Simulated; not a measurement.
# Ir3Gd3K3, PBE: a self-consistent calculation at fixed positions

Program: an electronic-structure code (development build), plane waves with its own PAW datasets. The cell is a known structure type with other elements put in, at an estimated volume. It was generated, and needn't be a real material.

## Input

Lengths are in Å, energies in eV and positions fractional. Keys for the starting density, mixing and convergence are left out.

```yaml
crystal:
  lattice:
    - [8.26042148, 0.0, 0.0]
    - [-4.13021024, 7.15373871, 0.0]
    - [0.0, 0.0, 4.450122]
  atoms:
    - { symbol: Ir, position: [0.3333, 0.6667, 0.5], spin: 1.0 }
    - { symbol: Ir, position: [0.6667, 0.3333, 0.5], spin: 1.0 }
    - { symbol: Gd, position: [0.41365, 0.0, 0.0], spin: 7.0 }
    - { symbol: Gd, position: [0.58635, 0.58635, 0.0], spin: 7.0 }
    - { symbol: Gd, position: [0.0, 0.41365, 0.0], spin: 7.0 }
    - { symbol: Ir, position: [0.0, 0.0, 0.0], spin: 1.0 }
    - { symbol: K, position: [0.7574, 0.0, 0.5] }
    - { symbol: K, position: [0.2426, 0.2426, 0.5] }
    - { symbol: K, position: [0.0, 0.7574, 0.5] }
kpoints:
  mp_grid: { grid: [3, 3, 4], shift: [0.0, 0.0, 0.5] }
magnetization:
  spin_polarized: true
scf:
  occupations: { method: fermi_dirac }
hamiltonian:
  pseudopotentials: { kind: paw }
  xc: pbe
basis:
  ecutwfc: 420
```

## Result

- Free energy: -68412.3092 eV per cell, -7601.3677 eV per atom (its zero depends on the PAW datasets)
- Energy extrapolated to zero smearing: -68412.1461 eV per cell
- Valence electrons: 132
- k-points at the start of the run: 8
- Spin: collinear
- Total spin moment of the cell: about 21.4 μB

Electrons near each atom are the smooth valence density's integral over a sphere (radii in Å: Ir 1.40, Gd 1.40, K 1.40). The spheres may overlap, only waves up to 11 Å⁻¹ are summed, and the values aren't ionic charges. The spin moments are the program's own, from other spheres that don't overlap.

| Atom | Electrons | Spin moment, μB |
|---|---|---|
| Ir 1 | 15.70 | -0.09 |
| Ir 2 | 15.70 | -0.09 |
| Gd 3 | 15.55 | 6.97 |
| Gd 4 | 15.55 | 6.97 |
| Gd 5 | 15.55 | 6.97 |
| Ir 6 | 15.82 | -0.10 |
| K 7 | 8.00 | 0.01 |
| K 8 | 8.00 | 0.01 |
| K 9 | 8.00 | 0.01 |

Long-wave Fourier components of the smooth valence density, as its integral over the cell times exp(-iG·r), in electrons:

| h k l | d, Å | Re | Im |
|---|---|---|---|
| 0 1 0 | 7.154 | -2.66 | 0.00 |
| 1 0 0 | 7.154 | -2.66 | 0.00 |
| 1 -1 0 | 7.154 | -2.68 | 0.00 |
| 0 0 1 | 4.450 | 7.09 | 0.00 |
| 1 1 0 | 4.130 | 16.7 | -12.7 |
| 2 -1 0 | 4.130 | 16.7 | 12.7 |
| 1 -2 0 | 4.130 | 16.7 | -12.7 |
| 0 1 1 | 3.779 | 8.90 | 0.00 |
| 0 1 -1 | 3.779 | 8.90 | 0.00 |
| 1 0 1 | 3.779 | 8.90 | 0.00 |
| 1 0 -1 | 3.779 | 8.90 | 0.00 |
| 1 -1 1 | 3.779 | 8.91 | 0.00 |
| 1 -1 -1 | 3.779 | 8.91 | 0.00 |
| 0 2 0 | 3.577 | 17.2 | 0.00 |

This state isn't known to be the ground state.
